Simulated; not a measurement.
# Ga2SmNi2, PBE: a self-consistent calculation at fixed positions

Program: an electronic-structure code (development build), plane waves with its own PAW datasets. The cell is a known structure type with other elements put in, then strained and with its atoms displaced. It was generated, and needn't be a real material.

## Input

Lengths are in Å, energies in eV and positions fractional. Keys for the starting density, mixing and convergence are left out.

```yaml
crystal:
  lattice:
    - [-0.034276, 4.067629, -0.009432]
    - [4.057635, -0.034276, 0.008456]
    - [2.000838, 2.028769, -5.131327]
  atoms:
    - { symbol: Ga, position: [0.310586, 0.398392, 0.247067] }
    - { symbol: Ga, position: [0.601329, 0.633622, 0.761097] }
    - { symbol: Sm, position: [0.013462, 0.001748, 0.004222] }
    - { symbol: Ni, position: [0.809477, 0.169373, 0.486283] }
    - { symbol: Ni, position: [0.244233, 0.818122, 0.473865] }
kpoints:
  mp_grid: { grid: [5, 5, 4], shift: [0.0, 0.5, 0.0] }
magnetization:
  spin_polarized: false
scf:
  occupations: { method: fermi_dirac }
  lower_state_search: "off"
hamiltonian:
  pseudopotentials: { kind: paw }
  xc: pbe
basis:
  ecutwfc: 420
```

## Result

- Free energy: -27486.4440 eV per cell, -5497.2888 eV per atom (its zero depends on the PAW datasets)
- Energy extrapolated to zero smearing: -27486.0126 eV per cell
- Valence electrons: 78
- k-points at the start of the run: 51
- Spin: not polarised

Electrons near each atom are the smooth valence density's integral over a sphere (radii in Å: Ga 1.40, Sm 1.40, Ni 1.38). The spheres may overlap, only waves up to 11 Å⁻¹ are summed, and the values aren't ionic charges.

| Atom | Electrons |
|---|---|
| Ga 1 | 12.78 |
| Ga 2 | 12.41 |
| Sm 3 | 13.69 |
| Ni 4 | 18.09 |
| Ni 5 | 17.83 |

Long-wave Fourier components of the smooth valence density, as its integral over the cell times exp(-iG·r), in electrons:

| h k l | d, Å | Re | Im |
|---|---|---|---|
| 0 0 1 | 5.131 | -18.7 | -4.43 |
| 1 0 1 | 3.787 | -13.0 | -5.04 |
| 0 1 0 | 3.778 | 9.08 | 1.93 |
| 1 0 0 | 3.775 | 4.55 | -5.35 |
| 0 1 1 | 3.768 | -16.0 | -0.62 |
| 1 -1 0 | 2.897 | 4.15 | 10.2 |
| 1 1 1 | 2.849 | -0.48 | 1.76 |
| 1 0 2 | 2.624 | 23.3 | 1.58 |
| 0 1 -1 | 2.620 | 5.91 | 0.38 |
| 1 0 -1 | 2.612 | 15.6 | 4.60 |
| 0 1 2 | 2.610 | 27.8 | 0.54 |
| 0 0 2 | 2.565 | 14.9 | 6.66 |
| 1 -1 1 | 2.529 | 29.1 | -1.06 |
| 1 -1 -1 | 2.516 | 23.9 | -7.71 |

This state isn't known to be the ground state.
